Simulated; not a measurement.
# Si8Li4Ca4, r2SCAN: a self-consistent calculation at fixed positions

Program: an electronic-structure code (development build), plane waves with its own PAW datasets. The cell is a slab in vacuum. It was generated, and needn't be a real material.

## Input

Lengths are in Å, energies in eV and positions fractional. Keys for the starting density, mixing and convergence are left out.

```yaml
crystal:
  lattice:
    - [3.847318, 0.0, 0.0]
    - [0.038447, 10.930235, 0.0]
    - [0.0, 0.0, 24.83897202]
  atoms:
    - { symbol: Si, position: [0.235914, 0.430702, 0.49529389] }
    - { symbol: Si, position: [0.756893, 0.915974, 0.50507716] }
    - { symbol: Si, position: [0.273689, 0.058489, 0.65779582] }
    - { symbol: Si, position: [0.760643, 0.56756, 0.34220418] }
    - { symbol: Li, position: [0.255114, 0.612272, 0.41332475] }
    - { symbol: Li, position: [0.767691, 0.107802, 0.58358155] }
    - { symbol: Li, position: [0.258643, 0.882692, 0.58375965] }
    - { symbol: Li, position: [0.740636, 0.390697, 0.42000771] }
    - { symbol: Si, position: [0.222714, 0.655764, 0.63763727] }
    - { symbol: Si, position: [0.738889, 0.176032, 0.36888326] }
    - { symbol: Si, position: [0.275709, 0.821867, 0.47369486] }
    - { symbol: Si, position: [0.767565, 0.323575, 0.53041882] }
    - { symbol: Ca, position: [0.212837, 0.127746, 0.4598812] }
    - { symbol: Ca, position: [0.760825, 0.628052, 0.53829655] }
    - { symbol: Ca, position: [0.266926, 0.360553, 0.62807416] }
    - { symbol: Ca, position: [0.73184, 0.868496, 0.37406389] }
kpoints:
  mp_grid: { grid: [5, 2, 1], shift: [0.0, 0.0, 0.0] }
magnetization:
  spin_polarized: false
scf:
  occupations: { method: fermi_dirac, width: 0.0538 }
  lower_state_search: "off"
hamiltonian:
  pseudopotentials: { kind: paw }
  xc: r2scan
efield:
  axis: 3
  dipole_correction: true
basis:
  ecutwfc: 500
```

## Result

- Free energy: -13213.7027 eV per cell, -825.8564 eV per atom (its zero depends on the PAW datasets)
- Energy extrapolated to zero smearing: -13213.6249 eV per cell
- Valence electrons: 84
- k-points at the start of the run: 6
- Spin: not polarised

Electrons near each atom are the smooth valence density's integral over a sphere (radii in Å: Si 1.40, Li 1.40, Ca 1.40). The spheres may overlap, only waves up to 11 Å⁻¹ are summed, and the values aren't ionic charges.

| Atom | Electrons |
|---|---|
| Si 1 | 3.29 |
| Si 2 | 3.39 |
| Si 3 | 2.73 |
| Si 4 | 2.73 |
| Li 5 | 2.67 |
| Li 6 | 2.64 |
| Li 7 | 2.64 |
| Li 8 | 2.68 |
| Si 9 | 2.75 |
| Si 10 | 2.79 |
| Si 11 | 3.40 |
| Si 12 | 3.30 |
| Ca 13 | 8.39 |
| Ca 14 | 8.40 |
| Ca 15 | 8.32 |
| Ca 16 | 8.31 |

Long-wave Fourier components of the smooth valence density, as its integral over the cell times exp(-iG·r), in electrons:

| h k l | d, Å | Re | Im |
|---|---|---|---|
| 0 0 1 | 24.839 | -68.3 | 0.21 |
| 0 0 2 | 12.419 | 32.6 | 0.02 |
| 0 1 0 | 10.930 | -0.22 | 0.15 |
| 0 1 1 | 10.004 | 5.37 | -5.06 |
| 0 1 -1 | 10.004 | -5.16 | 4.73 |
| 0 0 3 | 8.280 | -0.65 | -0.58 |
| 0 1 2 | 8.205 | -5.66 | 8.98 |
| 0 1 -2 | 8.205 | 5.80 | -8.43 |
| 0 1 3 | 6.600 | 0.40 | -10.0 |
| 0 1 -3 | 6.600 | -0.38 | 8.99 |
| 0 0 4 | 6.210 | -11.7 | 0.89 |
| 0 2 0 | 5.465 | -0.13 | -0.34 |
| 0 1 4 | 5.399 | 7.20 | 7.21 |
| 0 1 -4 | 5.399 | -8.01 | -5.72 |

This state isn't known to be the ground state.
